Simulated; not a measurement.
# O8TaRb3, r2SCAN: a self-consistent calculation at fixed positions

Program: an electronic-structure code (development build), plane waves with its own PAW datasets. The cell is a slab in vacuum. It was generated, and needn't be a real material.

## Input

Lengths are in Å, energies in eV and positions fractional. Keys for the starting density, mixing and convergence are left out.

```yaml
crystal:
  lattice:
    - [10.769016, 0.0, 0.0]
    - [0.399299, -6.341194, 0.0]
    - [0.0, 0.0, 15.671884]
  atoms:
    - { symbol: O, position: [0.877964, 0.046047, 0.177838] }
    - { symbol: O, position: [0.788152, 0.572018, 0.051976] }
    - { symbol: O, position: [0.98757, 0.020605, 0.029342] }
    - { symbol: O, position: [0.651336, 0.926295, 0.003406] }
    - { symbol: Ta, position: [0.831755, 0.893343, 0.068573] }
    - { symbol: Rb, position: [0.090318, 0.238146, 0.159029] }
    - { symbol: O, position: [0.239723, 0.254952, 0.009838] }
    - { symbol: O, position: [0.911859, 0.573159, 0.093992] }
    - { symbol: O, position: [0.473748, 0.610967, 0.14104] }
    - { symbol: O, position: [0.681556, 0.131508, 0.016673] }
    - { symbol: Rb, position: [0.19435, 0.715557, 0.022324] }
    - { symbol: Rb, position: [0.457176, 0.072268, 0.110143] }
kpoints:
  mp_grid: { grid: [2, 3, 1], shift: [0.5, 0.5, 0.0] }
magnetization:
  spin_polarized: false
scf:
  occupations: { method: fermi_dirac, width: 0.0322 }
  lower_state_search: "off"
hamiltonian:
  pseudopotentials: { kind: paw }
  xc: r2scan
basis:
  ecutwfc: 500
```

## Result

- Free energy: -24312.0806 eV per cell, -2026.0067 eV per atom (its zero depends on the PAW datasets)
- Energy extrapolated to zero smearing: -24311.9850 eV per cell
- Valence electrons: 88
- k-points at the start of the run: 3
- Spin: not polarised

Electrons near each atom are the smooth valence density's integral over a sphere (radii in Å: O 0.95, Ta 1.40, Rb 1.40). The spheres may overlap, only waves up to 11 Å⁻¹ are summed, and the values aren't ionic charges.

| Atom | Electrons |
|---|---|
| O 1 | 5.49 |
| O 2 | 5.55 |
| O 3 | 5.54 |
| O 4 | 5.71 |
| Ta 5 | 11.11 |
| Rb 6 | 7.47 |
| O 7 | 5.31 |
| O 8 | 5.58 |
| O 9 | 5.25 |
| O 10 | 5.67 |
| Rb 11 | 7.44 |
| Rb 12 | 7.46 |

Long-wave Fourier components of the smooth valence density, as the integral over the cell of the density times exp(-iG·r), in electrons:

| h k l | d, Å | Re | Im |
|---|---|---|---|
| 0 0 1 | 15.672 | 72.0 | -36.6 |
| 1 0 0 | 10.748 | 13.0 | 13.0 |
| 1 0 1 | 8.864 | 14.9 | 4.67 |
| 1 0 -1 | 8.864 | 4.32 | 18.2 |
| 0 0 2 | 7.836 | 37.8 | -48.8 |
| 0 1 0 | 6.341 | 18.9 | 1.80 |
| 1 0 2 | 6.332 | 12.3 | 0.13 |
| 1 0 -2 | 6.332 | -5.03 | 15.7 |
| 0 1 1 | 5.878 | 14.2 | -2.14 |
| 0 1 -1 | 5.878 | 17.1 | 10.2 |
| 1 1 0 | 5.618 | -7.35 | 10.7 |
| 2 0 0 | 5.374 | -3.65 | 7.34 |
| 1 -1 0 | 5.317 | 11.5 | 11.8 |
| 1 1 1 | 5.289 | -8.49 | 13.4 |

This state isn't known to be the ground state.
